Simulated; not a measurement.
# F2Hg2Zn2S6, r2SCAN: a self-consistent calculation at fixed positions

Program: an electronic-structure code (development build), plane waves with its own PAW datasets. The cell is a known structure type with other elements put in, at an estimated volume. It was generated, and needn't be a real material.

## Input

Lengths are in Å, energies in eV and positions fractional. Keys for the starting density, mixing and convergence are left out.

```yaml
crystal:
  lattice:
    - [-7.520246, 0.0, 0.0]
    - [-1.373456, -5.48797, 2.924035]
    - [-1.373456, 5.48797, 2.924035]
  atoms:
    - { symbol: F, position: [0.75, 0.9779, 0.0221] }
    - { symbol: F, position: [0.25, 0.0221, 0.9779] }
    - { symbol: Hg, position: [0.2109, 0.7083, 0.3415] }
    - { symbol: Hg, position: [0.7109, 0.3415, 0.7083] }
    - { symbol: Zn, position: [0.7126, 0.6672, 0.3718] }
    - { symbol: Zn, position: [0.2126, 0.3718, 0.6672] }
    - { symbol: S, position: [0.5786, 0.4229, 0.4407] }
    - { symbol: S, position: [0.0786, 0.4407, 0.4229] }
    - { symbol: S, position: [0.0172, 0.1856, 0.7538] }
    - { symbol: S, position: [0.5172, 0.7538, 0.1856] }
    - { symbol: S, position: [0.5631, 0.0225, 0.7669] }
    - { symbol: S, position: [0.0631, 0.7669, 0.0225] }
kpoints:
  mp_grid: { grid: [3, 4, 4], shift: [0.5, 0.5, 0.5] }
magnetization:
  spin_polarized: false
scf:
  occupations: { method: fermi_dirac }
  lower_state_search: "off"
hamiltonian:
  pseudopotentials: { kind: paw }
  xc: r2scan
basis:
  ecutwfc: 500
```

## Result

- Free energy: -41354.3210 eV per cell, -3446.1934 eV per atom (its zero depends on the PAW datasets)
- Energy extrapolated to zero smearing: -41354.1463 eV per cell
- Valence electrons: 114
- k-points at the start of the run: 16
- Spin: not polarised

Electrons near each atom are the smooth valence density's integral over a sphere (radii in Å: F 0.96, Hg 1.40, Zn 1.40, S 1.32). The spheres may overlap, only waves up to 11 Å⁻¹ are summed, and the values aren't ionic charges.

| Atom | Electrons |
|---|---|
| F 1 | 6.53 |
| F 2 | 6.53 |
| Hg 3 | 18.68 |
| Hg 4 | 18.68 |
| Zn 5 | 11.57 |
| Zn 6 | 11.57 |
| S 7 | 5.26 |
| S 8 | 5.26 |
| S 9 | 5.29 |
| S 10 | 5.29 |
| S 11 | 5.03 |
| S 12 | 5.03 |

Long-wave Fourier components of the smooth valence density, as its integral over the cell times exp(-iG·r), in electrons:

| h k l | d, Å | Re | Im |
|---|---|---|---|
| 0 1 -1 | 5.488 | -15.6 | 0.00 |
| 0 0 1 | 5.161 | -14.2 | 4.08 |
| 0 1 0 | 5.161 | -14.2 | 4.08 |
| 1 0 1 | 5.146 | -11.3 | 1.30 |
| 1 1 0 | 5.146 | 11.3 | -1.30 |
| 1 1 -1 | 4.272 | -5.34 | 1.92 |
| 1 -1 1 | 4.272 | 5.34 | -1.92 |
| 1 0 -1 | 3.525 | 10.8 | 1.06 |
| 1 -1 0 | 3.525 | -10.8 | -1.06 |
| 2 0 1 | 3.510 | 9.63 | 10.3 |
| 2 1 0 | 3.510 | 9.63 | 10.3 |
| 2 0 0 | 3.403 | -37.7 | -32.0 |
| 0 1 -2 | 3.102 | 38.8 | 11.0 |
| 0 2 -1 | 3.102 | 38.8 | -11.0 |

This state isn't known to be the ground state.
